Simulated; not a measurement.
# K2H8Al2, a composed functional: a self-consistent calculation at fixed positions

Program: an electronic-structure code (development build), plane waves with its own PAW datasets. The cell is a crystal's, with a point defect. It was generated, and needn't be a real material.

## Input

Lengths are in Å, energies in eV and positions fractional. Keys for the starting density, mixing and convergence are left out.

```yaml
crystal:
  lattice:
    - [0.06262, 5.560021, 0.023788]
    - [5.457271, 0.06262, -0.015719]
    - [2.778231, 2.783648, -6.432144]
  atoms:
    - { symbol: K, position: [0.374891, 0.107123, 0.737737] }
    - { symbol: K, position: [0.608722, 0.87068, 0.276398] }
    - { symbol: H, position: [0.907489, 0.789883, 0.909711] }
    - { symbol: H, position: [0.315437, 0.172945, 0.407852] }
    - { symbol: H, position: [0.678532, 0.28134, 0.933172] }
    - { symbol: Al, position: [0.79043, 0.403326, 0.406672] }
    - { symbol: H, position: [0.116505, 0.186462, 0.088184] }
    - { symbol: H, position: [0.713958, 0.82647, 0.570077] }
    - { symbol: H, position: [0.327981, 0.708413, 0.09132] }
    - { symbol: H, position: [0.229801, 0.583955, 0.585631] }
    - { symbol: Al, position: [0.863134, 0.620513, 0.761102] }
    - { symbol: H, position: [0.102253, 0.385738, 0.247699] }
kpoints:
  mp_grid: { grid: [4, 4, 3], shift: [0.0, 0.0, 0.0] }
magnetization:
  spin_polarized: false
scf:
  occupations: { method: fermi_dirac }
  lower_state_search: "off"
hamiltonian:
  pseudopotentials: { kind: paw }
  xc: { exchange: { pbe: 0.89, b88: 0.11 }, correlation: lyp }
basis:
  ecutwfc: 420
```

## Result

- Free energy: -4276.2871 eV per cell, -356.3573 eV per atom (its zero depends on the PAW datasets)
- Energy extrapolated to zero smearing: -4276.2701 eV per cell
- Valence electrons: 32
- k-points at the start of the run: 26
- Spin: not polarised

Electrons near each atom are the smooth valence density's integral over a sphere (radii in Å: K 1.40, H 0.66, Al 1.40). The spheres may overlap, only waves up to 11 Å⁻¹ are summed, and the values aren't ionic charges.

| Atom | Electrons |
|---|---|
| K 1 | 7.91 |
| K 2 | 7.90 |
| H 3 | 0.64 |
| H 4 | 0.57 |
| H 5 | 0.62 |
| Al 6 | 1.79 |
| H 7 | 0.52 |
| H 8 | 0.63 |
| H 9 | 0.53 |
| H 10 | 0.61 |
| Al 11 | 1.85 |
| H 12 | 0.55 |

Long-wave Fourier components of the smooth valence density, as its integral over the cell times exp(-iG·r), in electrons:

| h k l | d, Å | Re | Im |
|---|---|---|---|
| 0 0 1 | 6.436 | -2.51 | 0.26 |
| 1 0 0 | 5.119 | -8.17 | 0.48 |
| 1 0 1 | 5.087 | 8.57 | 0.07 |
| 0 1 1 | 5.034 | 5.87 | 0.24 |
| 0 1 0 | 5.013 | 7.42 | 0.77 |
| 1 1 1 | 3.939 | 1.17 | -0.20 |
| 1 -1 0 | 3.850 | -1.21 | -0.51 |
| 1 0 -1 | 3.411 | -3.45 | -0.58 |
| 1 0 2 | 3.382 | 2.94 | 0.06 |
| 0 1 2 | 3.382 | -7.08 | 0.27 |
| 0 1 -1 | 3.363 | -5.71 | -0.92 |
| 1 1 0 | 3.362 | -12.3 | -1.10 |
| 1 1 2 | 3.357 | 11.9 | 0.32 |
| 1 -1 -1 | 3.319 | -12.1 | -0.71 |

This state isn't known to be the ground state.
